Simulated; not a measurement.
# Pt3YbC2, r2SCAN: a self-consistent calculation at fixed positions

Program: an electronic-structure code (development build), plane waves with its own PAW datasets. The cell is a known structure type with other elements put in, at an estimated volume. It was generated, and needn't be a real material.

## Input

Lengths are in Å, energies in eV and positions fractional. Keys for the starting density, mixing and convergence are left out.

```yaml
crystal:
  lattice:
    - [5.177014, 0.0, 0.0]
    - [-2.588507, 4.483427, 0.0]
    - [0.0, 0.0, 3.663148]
  atoms:
    - { symbol: Pt, position: [0.5, 0.0, 0.5] }
    - { symbol: Pt, position: [0.5, 0.5, 0.5] }
    - { symbol: Pt, position: [0.0, 0.5, 0.5] }
    - { symbol: Yb, position: [0.0, 0.0, 0.0] }
    - { symbol: C, position: [0.3333, 0.6667, 0.0] }
    - { symbol: C, position: [0.6666, 0.3333, 0.0] }
kpoints:
  mp_grid: { grid: [4, 4, 5], shift: [0.0, 0.0, 0.5] }
magnetization:
  spin_polarized: false
scf:
  occupations: { method: fermi_dirac }
  lower_state_search: standard
hamiltonian:
  pseudopotentials: { kind: paw }
  xc: r2scan
basis:
  ecutwfc: 500
```

## Result

- Free energy: -51916.0744 eV per cell, -8652.6791 eV per atom (its zero depends on the PAW datasets)
- Energy extrapolated to zero smearing: -51915.9665 eV per cell
- Valence electrons: 86
- k-points at the start of the run: 21
- Spin: not polarised

Electrons near each atom are the smooth valence density's integral over a sphere (radii in Å: Pt 1.40, Yb 1.40, C 1.06). The spheres may overlap, only waves up to 11 Å⁻¹ are summed, and the values aren't ionic charges.

| Atom | Electrons |
|---|---|
| Pt 1 | 17.29 |
| Pt 2 | 17.29 |
| Pt 3 | 17.29 |
| Yb 4 | 22.01 |
| C 5 | 3.47 |
| C 6 | 3.47 |

Long-wave Fourier components of the smooth valence density, as its integral over the cell times exp(-iG·r), in electrons:

| h k l | d, Å | Re | Im |
|---|---|---|---|
| 0 1 0 | 4.483 | 2.48 | 0.00 |
| 1 0 0 | 4.483 | 2.48 | 0.00 |
| 1 -1 0 | 4.483 | 2.48 | 0.00 |
| 0 0 1 | 3.663 | -14.3 | 0.00 |
| 0 1 1 | 2.837 | 24.0 | 0.00 |
| 0 1 -1 | 2.837 | 24.0 | 0.00 |
| 1 0 1 | 2.837 | 24.0 | 0.00 |
| 1 0 -1 | 2.837 | 24.0 | 0.00 |
| 1 -1 1 | 2.837 | 24.0 | 0.00 |
| 1 -1 -1 | 2.837 | 24.0 | 0.00 |
| 1 1 0 | 2.588 | 9.15 | 0.00 |
| 1 -2 0 | 2.588 | 9.15 | 0.00 |
| 2 -1 0 | 2.588 | 9.15 | 0.00 |
| 0 2 0 | 2.242 | 34.9 | 0.00 |

This state isn't known to be the ground state.
